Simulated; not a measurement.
# Zn2CuAs2O8Ti2Fe2Sb2, PBE: a self-consistent calculation at fixed positions

Program: an electronic-structure code (development build), plane waves with its own PAW datasets. The cell is a stack of two films. It was generated, and needn't be a real material.

## Input

Lengths are in Å, energies in eV and positions fractional. Keys for the starting density, mixing and convergence are left out.

```yaml
crystal:
  lattice:
    - [4.798576, -0.017483, -0.049093]
    - [0.21333, 7.369526, 0.145336]
    - [-0.102174, 0.20921, 9.956874]
  atoms:
    - { symbol: Zn, position: [0.270049, 0.563614, 0.069013] }
    - { symbol: Zn, position: [0.611812, 0.08532, 0.329739] }
    - { symbol: Cu, position: [0.26958, 0.657538, 0.455201] }
    - { symbol: As, position: [0.757846, 0.553689, 0.27744] }
    - { symbol: As, position: [0.154856, 0.087544, 0.106863] }
    - { symbol: O, position: [0.107639, 0.61758, 0.281525] }
    - { symbol: O, position: [0.82216, 0.034991, 0.146892] }
    - { symbol: O, position: [0.720149, 0.344617, 0.377604] }
    - { symbol: O, position: [0.144099, 0.297015, 0.031549] }
    - { symbol: O, position: [0.670059, 0.56438, 0.097764] }
    - { symbol: O, position: [0.200816, 0.09962, 0.302778] }
    - { symbol: O, position: [0.540165, 0.759969, 0.336645] }
    - { symbol: O, position: [0.345149, 0.876446, 0.062658] }
    - { symbol: Ti, position: [0.865814, 0.293625, 0.860374] }
    - { symbol: Ti, position: [0.376487, 0.295457, 0.641673] }
    - { symbol: Fe, position: [0.847038, 0.921629, 0.625637] }
    - { symbol: Fe, position: [0.356949, 0.657277, 0.829083] }
    - { symbol: Sb, position: [0.874592, 0.478527, 0.623019] }
    - { symbol: Sb, position: [0.409172, 0.042722, 0.863384] }
kpoints:
  mp_grid: { grid: [4, 3, 2], shift: [0.0, 0.0, 0.0] }
magnetization:
  spin_polarized: false
scf:
  occupations: { method: fermi_dirac }
  lower_state_search: "off"
hamiltonian:
  pseudopotentials: { kind: paw }
  xc: pbe
basis:
  ecutwfc: 420
```

## Result

- Free energy: -54424.6151 eV per cell, -2864.4534 eV per atom (its zero depends on the PAW datasets)
- Energy extrapolated to zero smearing: -54424.1243 eV per cell
- Valence electrons: 207
- k-points at the start of the run: 14
- Spin: not polarised

Electrons near each atom are the smooth valence density's integral over a sphere (radii in Å: Zn 1.40, Cu 1.40, As 1.40, O 0.95, Ti 1.40, Fe 1.40, Sb 1.40). The spheres may overlap, only waves up to 11 Å⁻¹ are summed, and the values aren't ionic charges.

| Atom | Electrons |
|---|---|
| Zn 1 | 11.28 |
| Zn 2 | 11.17 |
| Cu 3 | 18.61 |
| As 4 | 15.23 |
| As 5 | 15.77 |
| O 6 | 5.69 |
| O 7 | 5.70 |
| O 8 | 5.61 |
| O 9 | 5.78 |
| O 10 | 5.62 |
| O 11 | 5.53 |
| O 12 | 5.55 |
| O 13 | 5.54 |
| Ti 14 | 10.61 |
| Ti 15 | 10.60 |
| Fe 16 | 14.80 |
| Fe 17 | 14.99 |
| Sb 18 | 13.12 |
| Sb 19 | 13.05 |

Long-wave Fourier components of the smooth valence density, as its integral over the cell times exp(-iG·r), in electrons:

| h k l | d, Å | Re | Im |
|---|---|---|---|
| 0 0 1 | 9.949 | 0.81 | -12.3 |
| 0 1 0 | 7.365 | -12.8 | 5.65 |
| 0 1 1 | 6.039 | 21.4 | -12.7 |
| 0 1 -1 | 5.807 | 6.25 | -14.6 |
| 0 0 2 | 4.975 | -9.24 | -1.01 |
| 1 0 0 | 4.796 | -6.55 | -16.1 |
| 1 0 -1 | 4.357 | -5.45 | -21.9 |
| 1 0 1 | 4.284 | 1.35 | -24.7 |
| 0 1 2 | 4.203 | -11.3 | 0.78 |
| 1 1 0 | 4.068 | 11.2 | -12.0 |
| 0 1 -2 | 4.046 | 2.92 | 9.67 |
| 1 -1 0 | 3.972 | -19.4 | 12.0 |
| 1 1 1 | 3.771 | -13.1 | -29.1 |
| 1 1 -1 | 3.760 | 9.61 | -27.9 |

This state isn't known to be the ground state.
